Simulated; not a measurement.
# TmPd, r2SCAN: a self-consistent calculation at fixed positions

Program: an electronic-structure code (development build), plane waves with its own PAW datasets. The cell is a slab in vacuum. It was generated, and needn't be a real material.

## Input

Lengths are in Å, energies in eV and positions fractional. Keys for the starting density, mixing and convergence are left out.

```yaml
crystal:
  lattice:
    - [3.649115, 0.0, 0.0]
    - [0.001759, -3.651144, 0.0]
    - [0.0, 0.0, 18.78364413]
  atoms:
    - { symbol: Tm, position: [0.510004, 0.470617, 0.45252135] }
    - { symbol: Pd, position: [0.958958, 0.973071, 0.54747865] }
kpoints:
  mp_grid: { grid: [5, 5, 1], shift: [0.5, 0.0, 0.0] }
magnetization:
  spin_polarized: false
scf:
  occupations: { method: fermi_dirac, width: 0.0832 }
  lower_state_search: standard
hamiltonian:
  pseudopotentials: { kind: paw }
  xc: r2scan
efield:
  axis: 3
  dipole_correction: true
basis:
  ecutwfc: 500
```

## Result

- Free energy: -19906.6807 eV per cell, -9953.3404 eV per atom (its zero depends on the PAW datasets)
- Energy extrapolated to zero smearing: -19906.5423 eV per cell
- Valence electrons: 41
- k-points at the start of the run: 13
- Spin: not polarised

Electrons near each atom are the smooth valence density's integral over a sphere (radii in Å: Tm 1.40, Pd 1.40). The spheres may overlap, only waves up to 11 Å⁻¹ are summed, and the values aren't ionic charges.

| Atom | Electrons |
|---|---|
| Tm 1 | 20.76 |
| Pd 2 | 17.07 |

Long-wave Fourier components of the smooth valence density, as its integral over the cell times exp(-iG·r), in electrons:

| h k l | d, Å | Re | Im |
|---|---|---|---|
| 0 0 1 | 18.784 | -38.7 | -1.41 |
| 0 0 2 | 9.392 | 32.3 | 2.55 |
| 0 0 3 | 6.261 | -23.2 | -3.36 |
| 0 0 4 | 4.696 | 12.9 | 3.89 |
| 0 0 5 | 3.757 | -2.77 | -4.14 |
| 0 1 0 | 3.651 | -3.86 | -0.93 |
| 1 0 0 | 3.649 | -4.36 | 4.51 |
| 0 1 1 | 3.584 | 2.13 | 9.58 |
| 0 1 -1 | 3.584 | 5.25 | -7.80 |
| 1 0 1 | 3.582 | 3.50 | 4.43 |
| 1 0 -1 | 3.582 | 4.83 | -13.0 |
| 0 1 2 | 3.403 | -0.28 | -17.0 |
| 0 1 -2 | 3.403 | -6.12 | 15.5 |
| 1 0 2 | 3.401 | -2.37 | -12.6 |

This state isn't known to be the ground state.
